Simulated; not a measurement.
# Co2Se4, a composed functional: a self-consistent calculation at fixed positions

Program: an electronic-structure code (development build), plane waves with its own PAW datasets. The cell is a known structure type with other elements put in, at an estimated volume. It was generated, and needn't be a real material.

## Input

Lengths are in Å, energies in eV and positions fractional. Keys for the starting density, mixing and convergence are left out.

```yaml
crystal:
  lattice:
    - [5.917781, 0.0, 0.0]
    - [0.0, 5.917781, 0.0]
    - [0.0, 0.0, 4.006815]
  atoms:
    - { symbol: Co, position: [0.0, 0.0, 0.0] }
    - { symbol: Co, position: [0.5, 0.5, 0.5] }
    - { symbol: Se, position: [0.30341, 0.30341, 0.0] }
    - { symbol: Se, position: [0.19659, 0.80341, 0.5] }
    - { symbol: Se, position: [0.69659, 0.69659, 0.0] }
    - { symbol: Se, position: [0.80341, 0.19659, 0.5] }
kpoints:
  mp_grid: { grid: [2, 2, 3], shift: [0, 0, 0] }
magnetization:
  spin_polarized: false
scf:
  occupations: { method: fermi_dirac }
hamiltonian:
  pseudopotentials: { kind: paw }
  xc: { exchange: pbe, correlation: pbe, exx: { coeff: 0.248 } }
basis:
  ecutwfc: 420
```

## Result

The hybrid ran on the mesh above. Its free energy and density were then corrected to a 3×3×5 mesh, by adding the change that a PBE run showed between the two meshes.

- Free energy: -32127.8179 eV per cell, -5354.6363 eV per atom (its zero depends on the PAW datasets)
- Valence electrons: 98
- k-points at the start of the run: 6
- Spin: not polarised

Electrons near each atom are the smooth valence density's integral over a sphere (radii in Å: Co 1.39, Se 1.40). The spheres may overlap, only waves up to 11 Å⁻¹ are summed, and the values aren't ionic charges.

| Atom | Electrons |
|---|---|
| Co 1 | 16.32 |
| Co 2 | 16.32 |
| Se 3 | 14.81 |
| Se 4 | 14.81 |
| Se 5 | 14.81 |
| Se 6 | 14.81 |

Long-wave Fourier components of the smooth valence density, as the integral over the cell of the density times exp(-iG·r), in electrons:

| h k l | d, Å | Re | Im |
|---|---|---|---|
| 1 1 0 | 4.184 | 34.0 | 0.00 |
| 1 -1 0 | 4.184 | 34.0 | 0.00 |
| 0 1 1 | 3.318 | 11.1 | 0.00 |
| 0 1 -1 | 3.318 | 11.1 | 0.00 |
| 1 0 1 | 3.318 | 11.1 | 0.00 |
| 1 0 -1 | 3.318 | 11.1 | 0.00 |
| 0 2 0 | 2.959 | -8.60 | 0.00 |
| 2 0 0 | 2.959 | -8.60 | 0.00 |
| 1 1 1 | 2.894 | -37.6 | 0.00 |
| 1 1 -1 | 2.894 | -37.6 | 0.00 |
| 1 -1 1 | 2.894 | 37.6 | 0.00 |
| 1 -1 -1 | 2.894 | 37.6 | 0.00 |
| 1 2 0 | 2.647 | 23.3 | 0.00 |
| 1 -2 0 | 2.647 | -23.3 | 0.00 |

This state isn't known to be the ground state. Spin polarisation was switched off, and a magnetic state may lie much lower.
